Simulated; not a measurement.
# ScGaNi2, r2SCAN with spin-orbit coupling: a self-consistent calculation at fixed positions

Program: an electronic-structure code (development build), plane waves with its own PAW datasets. The cell is strained, with displaced atoms. It was generated, and needn't be a real material.

## Input

Lengths are in Å, energies in eV and positions fractional. Keys for the starting density, mixing and convergence are left out.

```yaml
crystal:
  lattice:
    - [-0.105757, 3.147865, 2.990021]
    - [2.849811, 0.05596, 2.828304]
    - [2.940316, 3.076653, -0.034546]
  atoms:
    - { symbol: Sc, position: [0.495538, 0.506959, 0.50091] }
    - { symbol: Ga, position: [0.983813, 0.984554, 0.99944] }
    - { symbol: Ni, position: [0.231303, 0.264085, 0.27386], spin: 2, spin_axis: [0.69088, 0.72292, -0.00812] }
    - { symbol: Ni, position: [0.76136, 0.750237, 0.767826], spin: 2, spin_axis: [0.69088, 0.72292, -0.00812] }
kpoints:
  mp_grid: { grid: [5, 5, 5], shift: [0.0, 0.0, 0.5] }
magnetization:
  noncollinear: true
  spin_orbit: true
scf:
  occupations: { method: fermi_dirac, width: 0.0607 }
hamiltonian:
  pseudopotentials: { kind: paw_fr }
  xc: r2scan
basis:
  ecutwfc: 500
```

## Result

- Free energy: -17617.2776 eV per cell, -4404.3194 eV per atom (its zero depends on the PAW datasets)
- Energy extrapolated to zero smearing: -17617.2642 eV per cell
- Valence electrons: 60
- k-points at the start of the run: 125
- Spin: spinor wavefunctions, with every site's spin moment under 0.01 μB

Electrons near each atom are the smooth valence density's integral over a sphere (radii in Å: Sc 1.40, Ga 1.40, Ni 1.38). The spheres may overlap, only waves up to 11 Å⁻¹ are summed, and the values aren't ionic charges.

| Atom | Electrons |
|---|---|
| Sc 1 | 9.94 |
| Ga 2 | 12.42 |
| Ni 3 | 17.84 |
| Ni 4 | 17.84 |

Long-wave Fourier components of the smooth valence density, as the integral over the cell of the density times exp(-iG·r), in electrons:

| h k l | d, Å | Re | Im |
|---|---|---|---|
| 1 0 0 | 3.578 | 5.43 | 0.87 |
| 0 0 1 | 3.468 | 2.15 | 0.14 |
| 1 1 1 | 3.406 | 1.59 | 2.25 |
| 0 1 0 | 3.323 | 1.44 | 1.30 |
| 1 0 1 | 3.082 | -11.8 | 4.12 |
| 0 1 1 | 2.943 | -11.4 | 5.36 |
| 1 1 0 | 2.920 | -12.0 | 2.29 |
| 2 1 1 | 2.166 | 33.5 | -0.65 |
| 1 0 -1 | 2.145 | 33.5 | 4.25 |
| 1 -1 0 | 2.132 | 33.4 | 1.83 |
| 1 1 2 | 2.125 | 32.6 | -4.81 |
| 0 1 -1 | 2.076 | 32.8 | 2.36 |
| 1 2 1 | 2.007 | 31.3 | -2.36 |
| 2 0 1 | 1.878 | -0.62 | 1.45 |

This state isn't known to be the ground state.
